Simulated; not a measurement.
# CsZn4As3, PBE: a self-consistent calculation at fixed positions

Program: an electronic-structure code (development build), plane waves with its own PAW datasets. The cell is a known structure type with other elements put in, then strained and with its atoms displaced. It was generated, and needn't be a real material.

## Input

Lengths are in Å, energies in eV and positions fractional. Keys for the starting density, mixing and convergence are left out.

```yaml
crystal:
  lattice:
    - [4.268378, -0.011186, 0.024568]
    - [-0.011186, 4.220292, -0.010558]
    - [0.058904, -0.025315, 10.309527]
  atoms:
    - { symbol: Cs, position: [0.993053, 0.007417, 0.502128] }
    - { symbol: Zn, position: [0.010936, 0.495435, 0.168538] }
    - { symbol: Zn, position: [0.508847, 0.007433, 0.167316] }
    - { symbol: Zn, position: [0.99441, 0.49591, 0.840721] }
    - { symbol: Zn, position: [0.517584, 0.998469, 0.840635] }
    - { symbol: As, position: [0.505705, 0.490898, 0.300913] }
    - { symbol: As, position: [0.48111, 0.499104, 0.697058] }
    - { symbol: As, position: [0.990141, 0.993227, 0.010843] }
kpoints:
  mp_grid: { grid: [4, 4, 2], shift: [0.0, 0.0, 0.5] }
magnetization:
  spin_polarized: false
scf:
  occupations: { method: fermi_dirac }
  lower_state_search: "off"
hamiltonian:
  pseudopotentials: { kind: paw }
  xc: pbe
basis:
  ecutwfc: 420
```

## Result

- Free energy: -33517.3601 eV per cell, -4189.6700 eV per atom (its zero depends on the PAW datasets)
- Energy extrapolated to zero smearing: -33517.3444 eV per cell
- Valence electrons: 102
- k-points at the start of the run: 16
- Spin: not polarised

Electrons near each atom are the smooth valence density's integral over a sphere (radii in Å: Cs 1.40, Zn 1.40, As 1.40). The spheres may overlap, only waves up to 11 Å⁻¹ are summed, and the values aren't ionic charges.

| Atom | Electrons |
|---|---|
| Cs 1 | 6.74 |
| Zn 2 | 11.23 |
| Zn 3 | 11.24 |
| Zn 4 | 11.14 |
| Zn 5 | 11.14 |
| As 6 | 14.18 |
| As 7 | 14.10 |
| As 8 | 14.12 |

Long-wave Fourier components of the smooth valence density, as its integral over the cell times exp(-iG·r), in electrons:

| h k l | d, Å | Re | Im |
|---|---|---|---|
| 0 0 1 | 10.309 | 20.9 | -1.58 |
| 0 0 2 | 5.154 | -21.2 | -1.13 |
| 1 0 0 | 4.268 | -7.15 | 1.27 |
| 0 1 0 | 4.220 | -7.26 | -1.38 |
| 1 0 1 | 3.960 | 15.1 | 0.96 |
| 1 0 -1 | 3.928 | 14.1 | 2.13 |
| 0 1 -1 | 3.912 | 15.7 | 1.15 |
| 0 1 1 | 3.899 | 13.6 | -0.14 |
| 0 0 3 | 3.436 | -10.7 | 1.16 |
| 1 0 2 | 3.306 | 28.8 | -0.22 |
| 0 1 -2 | 3.273 | 31.1 | 2.62 |
| 1 0 -2 | 3.269 | 32.9 | 2.28 |
| 0 1 2 | 3.257 | 30.9 | -0.17 |
| 1 -1 0 | 3.009 | -0.36 | 2.50 |

This state isn't known to be the ground state.
